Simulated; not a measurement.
# Na6, r2SCAN: a self-consistent calculation at fixed positions

Program: an electronic-structure code (development build), plane waves with its own PAW datasets. The cell is a slab in vacuum. It was generated, and needn't be a real material.

## Input

Lengths are in Å, energies in eV and positions fractional. Keys for the starting density, mixing and convergence are left out.

```yaml
crystal:
  lattice:
    - [3.686109, 0.0, 0.0]
    - [1.857486, 6.835928, 0.0]
    - [0.0, 0.0, 20.178055]
  atoms:
    - { symbol: Na, position: [0.863505, 0.337529, 0.057028] }
    - { symbol: Na, position: [0.158551, 0.52429, 0.21199] }
    - { symbol: Na, position: [0.568681, 0.737627, 0.350512] }
    - { symbol: Na, position: [0.676652, 0.897805, 0.07364] }
    - { symbol: Na, position: [0.843444, 0.150006, 0.229036] }
    - { symbol: Na, position: [0.334015, 0.322827, 0.35234] }
kpoints:
  mp_grid: { grid: [5, 3, 1], shift: [0.5, 0.0, 0.0] }
magnetization:
  spin_polarized: false
scf:
  occupations: { method: fermi_dirac }
  lower_state_search: "off"
hamiltonian:
  pseudopotentials: { kind: paw }
  xc: r2scan
basis:
  ecutwfc: 500
```

## Result

- Free energy: -8930.4962 eV per cell, -1488.4160 eV per atom (its zero depends on the PAW datasets)
- Energy extrapolated to zero smearing: -8930.4348 eV per cell
- Valence electrons: 54
- k-points at the start of the run: 8
- Spin: not polarised

Electrons near each atom are the smooth valence density's integral over a sphere (radii in Å: Na 1.40). The spheres may overlap, only waves up to 11 Å⁻¹ are summed, and the values aren't ionic charges.

| Atom | Electrons |
|---|---|
| Na 1 | 8.19 |
| Na 2 | 8.23 |
| Na 3 | 8.20 |
| Na 4 | 8.19 |
| Na 5 | 8.23 |
| Na 6 | 8.24 |

Long-wave Fourier components of the smooth valence density, as its integral over the cell times exp(-iG·r), in electrons:

| h k l | d, Å | Re | Im |
|---|---|---|---|
| 0 0 1 | 20.178 | 8.99 | -38.9 |
| 0 0 2 | 10.089 | -9.42 | -2.31 |
| 0 1 0 | 6.836 | -5.31 | -6.71 |
| 0 0 3 | 6.726 | 12.3 | -6.99 |
| 0 1 1 | 6.474 | -1.81 | 1.97 |
| 0 1 -1 | 6.474 | 8.08 | -8.25 |
| 0 1 2 | 5.659 | 1.88 | -1.40 |
| 0 1 -2 | 5.659 | 6.91 | 6.47 |
| 0 0 4 | 5.045 | -2.87 | -13.8 |
| 0 1 3 | 4.794 | 2.32 | -2.54 |
| 0 1 -3 | 4.794 | -4.93 | 2.87 |
| 0 1 4 | 4.059 | 1.34 | -10.5 |
| 0 1 -4 | 4.059 | -0.14 | -3.50 |
| 0 0 5 | 4.036 | 5.12 | -6.33 |

This state isn't known to be the ground state.
